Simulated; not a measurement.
# La4Pb2Zn10, a composed functional: a self-consistent calculation at fixed positions

Program: an electronic-structure code (development build), plane waves with its own PAW datasets. The cell is strained, with displaced atoms. It was generated, and needn't be a real material.

## Input

Lengths are in Å, energies in eV and positions fractional. Keys for the starting density, mixing and convergence are left out.

```yaml
crystal:
  lattice:
    - [4.585055, -0.006759, 0.023023]
    - [2.30502, -8.385581, 0.044105]
    - [-0.046359, 0.035511, -9.122752]
  atoms:
    - { symbol: La, position: [0.844531, 0.390873, 0.766513] }
    - { symbol: La, position: [0.190448, 0.583664, 0.210462] }
    - { symbol: La, position: [0.000115, 0.98852, 0.993786] }
    - { symbol: La, position: [0.000189, 0.042759, 0.491403] }
    - { symbol: Pb, position: [0.480607, 0.107643, 0.745451] }
    - { symbol: Pb, position: [0.572733, 0.854652, 0.227306] }
    - { symbol: Zn, position: [0.093821, 0.661329, 0.882077] }
    - { symbol: Zn, position: [0.858017, 0.359539, 0.393731] }
    - { symbol: Zn, position: [0.774465, 0.435678, 0.12616] }
    - { symbol: Zn, position: [0.171615, 0.619582, 0.61368] }
    - { symbol: Zn, position: [0.322905, 0.344469, 0.008131] }
    - { symbol: Zn, position: [0.641357, 0.640326, 0.49317] }
    - { symbol: Zn, position: [0.659537, 0.682388, 0.047191] }
    - { symbol: Zn, position: [0.367445, 0.337106, 0.524655] }
    - { symbol: Zn, position: [0.500835, 0.801652, 0.765226] }
    - { symbol: Zn, position: [0.423539, 0.221156, 0.256388] }
kpoints:
  mp_grid: { grid: [4, 2, 2], shift: [0.0, 0.5, 0.5] }
magnetization:
  spin_polarized: false
scf:
  occupations: { method: fermi_dirac, width: 0.0202 }
  lower_state_search: "off"
hamiltonian:
  pseudopotentials: { kind: paw }
  xc: { exchange: r2scan, correlation: pbesol }
basis:
  ecutwfc: 500
```

## Result

- Free energy: -82278.6250 eV per cell, -5142.4141 eV per atom (its zero depends on the PAW datasets)
- Energy extrapolated to zero smearing: -82278.6226 eV per cell
- Valence electrons: 192
- k-points at the start of the run: 8
- Spin: not polarised

Electrons near each atom are the smooth valence density's integral over a sphere (radii in Å: La 1.40, Pb 1.40, Zn 1.40). The spheres may overlap, only waves up to 11 Å⁻¹ are summed, and the values aren't ionic charges.

| Atom | Electrons |
|---|---|
| La 1 | 8.23 |
| La 2 | 8.45 |
| La 3 | 8.18 |
| La 4 | 8.14 |
| Pb 5 | 12.32 |
| Pb 6 | 12.43 |
| Zn 7 | 11.41 |
| Zn 8 | 11.47 |
| Zn 9 | 11.70 |
| Zn 10 | 11.35 |
| Zn 11 | 11.40 |
| Zn 12 | 11.23 |
| Zn 13 | 12.03 |
| Zn 14 | 11.42 |
| Zn 15 | 11.16 |
| Zn 16 | 11.19 |

Long-wave Fourier components of the smooth valence density, as its integral over the cell times exp(-iG·r), in electrons:

| h k l | d, Å | Re | Im |
|---|---|---|---|
| 0 0 1 | 9.122 | 3.99 | -2.50 |
| 0 1 0 | 8.382 | -29.8 | 2.84 |
| 0 1 -1 | 6.196 | 11.3 | 4.95 |
| 0 1 1 | 6.148 | -9.01 | 19.8 |
| 0 0 2 | 4.561 | 2.98 | -10.6 |
| 1 1 0 | 4.426 | -20.9 | -1.62 |
| 1 0 0 | 4.419 | -21.2 | 1.03 |
| 0 2 0 | 4.191 | -17.0 | -0.27 |
| 0 1 -2 | 4.019 | -25.8 | -12.0 |
| 1 1 -1 | 4.000 | 2.82 | -0.30 |
| 0 1 2 | 3.993 | -14.0 | 7.91 |
| 1 0 -1 | 3.989 | -13.4 | -1.82 |
| 1 0 1 | 3.965 | 16.1 | 5.53 |
| 1 1 1 | 3.963 | -17.5 | 5.99 |

This state isn't known to be the ground state.
